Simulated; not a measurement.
# N2BC3H7, LDA: a self-consistent calculation at fixed positions

Program: an electronic-structure code (development build), plane waves with its own PAW datasets. The system is an isolated atom, molecule or cluster in a periodic box.

## Input

Lengths are in Å, energies in eV and positions fractional. Keys for the starting density, mixing and convergence are left out.

```yaml
crystal:
  lattice:
    - [15.190429, 0.0, 0.0]
    - [0.0, 13.583276, 0.0]
    - [0.0, 0.0, 13.885361]
  atoms:
    - { symbol: "N", position: [0.675073, 0.606227357, 0.597370182] }
    - { symbol: "N", position: [0.622193452, 0.566125744, 0.644533519] }
    - { symbol: B, position: [0.524148949, 0.580030615, 0.607432489] }
    - { symbol: C, position: [0.477023051, 0.484737406, 0.545741251] }
    - { symbol: C, position: [0.427775669, 0.50894397, 0.477185278] }
    - { symbol: C, position: [0.384774768, 0.428244784, 0.407704424] }
    - { symbol: H, position: [0.669558096, 0.636628138, 0.535854668] }
    - { symbol: H, position: [0.48606307, 0.636527406, 0.630313138] }
    - { symbol: H, position: [0.488498212, 0.407152236, 0.551162429] }
    - { symbol: H, position: [0.416982068, 0.585453407, 0.446344862] }
    - { symbol: H, position: [0.42012297, 0.421606077, 0.355466481] }
    - { symbol: H, position: [0.377395255, 0.363371862, 0.448704983] }
    - { symbol: H, position: [0.324927, 0.458779276, 0.385735324] }
kpoints:
  mp_grid: { grid: [1, 1, 1], shift: [0.0, 0.0, 0.0] }
magnetization:
  spin_polarized: false
scf:
  occupations: { method: fermi_dirac }
  lower_state_search: "off"
hamiltonian:
  pseudopotentials: { kind: paw }
  xc: lda
basis:
  ecutwfc: 420
```

## Result

- Free energy: -1729.4804 eV per cell, -133.0370 eV per atom (its zero depends on the PAW datasets)
- Energy extrapolated to zero smearing: -1729.4732 eV per cell
- Valence electrons: 32
- k-points at the start of the run: 1
- Spin: not polarised

Electrons near each atom are the smooth valence density's integral over a sphere (radii in Å: N 1.02, B 1.15, C 1.06, H 0.66). The spheres may overlap, only waves up to 11 Å⁻¹ are summed, and the values aren't ionic charges.

| Atom | Electrons |
|---|---|
| N 1 | 5.78 |
| N 2 | 5.58 |
| B 3 | 3.40 |
| C 4 | 4.64 |
| C 5 | 4.62 |
| C 6 | 4.83 |
| H 7 | 1.08 |
| H 8 | 0.94 |
| H 9 | 0.87 |
| H 10 | 0.81 |
| H 11 | 1.13 |
| H 12 | 0.90 |
| H 13 | 0.92 |

Long-wave Fourier components of the smooth valence density, as its integral over the cell times exp(-iG·r), in electrons:

| h k l | d, Å | Re | Im |
|---|---|---|---|
| 1 0 0 | 15.190 | -24.1 | 1.65 |
| 0 0 1 | 13.885 | -25.8 | 6.26 |
| 0 1 0 | 13.583 | -27.6 | 4.50 |
| 1 0 1 | 10.249 | 11.3 | -4.69 |
| 1 0 -1 | 10.249 | 28.0 | 4.13 |
| 1 1 0 | 10.126 | 14.5 | -3.30 |
| 1 -1 0 | 10.126 | 27.6 | 1.77 |
| 0 1 1 | 9.710 | 16.3 | -8.16 |
| 0 1 -1 | 9.710 | 28.3 | 1.97 |
| 1 1 1 | 8.181 | -1.14 | 3.03 |
| 1 1 -1 | 8.181 | -23.2 | -0.52 |
| 1 -1 1 | 8.181 | -19.2 | 3.53 |
| 1 -1 -1 | 8.181 | -25.3 | -7.44 |
| 2 0 0 | 7.595 | 7.77 | 1.20 |

This state isn't known to be the ground state.
